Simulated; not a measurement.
# Ni4Si4Tm2, PBE: a self-consistent calculation at fixed positions

Program: an electronic-structure code (development build), plane waves with its own PAW datasets. The cell is strained, with displaced atoms. It was generated, and needn't be a real material.

## Input

Lengths are in Å, energies in eV and positions fractional. Keys for the starting density, mixing and convergence are left out.

```yaml
crystal:
  lattice:
    - [-1.988904, 1.992935, 4.873492]
    - [3.960555, 0.097698, -0.04728]
    - [2.1843, 5.844619, -4.737932]
  atoms:
    - { symbol: Ni, position: [0.123146, 0.282068, 0.613507] }
    - { symbol: Ni, position: [0.615035, 0.276622, 0.112404] }
    - { symbol: Ni, position: [0.386325, 0.717172, 0.866603] }
    - { symbol: Ni, position: [0.890903, 0.72002, 0.379295] }
    - { symbol: Si, position: [0.069146, 0.380593, 0.308564] }
    - { symbol: Si, position: [0.59282, 0.391553, 0.811288] }
    - { symbol: Si, position: [0.456226, 0.606596, 0.194941] }
    - { symbol: Si, position: [0.970308, 0.635116, 0.690635] }
    - { symbol: Tm, position: [0.030572, 0.022767, 0.00777] }
    - { symbol: Tm, position: [0.505075, 0.023315, 0.509301] }
kpoints:
  mp_grid: { grid: [4, 5, 3], shift: [0.5, 0.5, 0.5] }
magnetization:
  spin_polarized: true
scf:
  occupations: { method: fermi_dirac, width: 0.0467 }
hamiltonian:
  pseudopotentials: { kind: paw }
  xc: pbe
basis:
  ecutwfc: 420
```

## Result

- Free energy: -51732.0693 eV per cell, -5173.2069 eV per atom (its zero depends on the PAW datasets)
- Energy extrapolated to zero smearing: -51731.9822 eV per cell
- Valence electrons: 134
- k-points at the start of the run: 30
- Spin: collinear
- Total spin moment of the cell: about 2.9 μB

Electrons near each atom are the smooth valence density's integral over a sphere (radii in Å: Ni 1.38, Si 1.40, Tm 1.40). The spheres may overlap, only waves up to 11 Å⁻¹ are summed, and the values aren't ionic charges. The spin moments are the program's own, from other spheres that don't overlap.

| Atom | Electrons | Spin moment, μB |
|---|---|---|
| Ni 1 | 18.09 | 0.01 |
| Ni 2 | 18.06 | 0.01 |
| Ni 3 | 18.07 | 0.01 |
| Ni 4 | 18.08 | 0.01 |
| Si 5 | 3.80 | 0.00 |
| Si 6 | 3.76 | 0.00 |
| Si 7 | 3.81 | 0.00 |
| Si 8 | 3.93 | 0.00 |
| Tm 9 | 20.91 | 1.46 |
| Tm 10 | 20.91 | 1.46 |

Long-wave Fourier components of the smooth valence density, as the integral over the cell of the density times exp(-iG·r), in electrons:

| h k l | d, Å | Re | Im |
|---|---|---|---|
| 0 0 1 | 7.163 | -0.92 | 1.19 |
| 1 0 0 | 5.051 | -0.37 | -3.98 |
| 1 0 -1 | 4.813 | -25.4 | 2.12 |
| 1 -1 -1 | 3.692 | 43.1 | 2.56 |
| 1 0 1 | 3.671 | 24.2 | -5.14 |
| 0 1 0 | 3.627 | 18.1 | -5.01 |
| 0 0 2 | 3.581 | 33.1 | -3.39 |
| 0 1 1 | 3.538 | -0.73 | -1.40 |
| 1 -1 0 | 3.429 | 0.16 | -3.10 |
| 1 0 -2 | 3.408 | 1.94 | -2.24 |
| 1 -1 -2 | 3.151 | 1.42 | -4.65 |
| 0 1 -1 | 3.000 | 1.15 | -0.54 |
| 0 1 2 | 2.855 | -19.1 | -12.8 |
| 1 -1 1 | 2.715 | -17.2 | -1.74 |

This state isn't known to be the ground state. An open f shell has many self-consistent states, and a run often ends in a higher one.
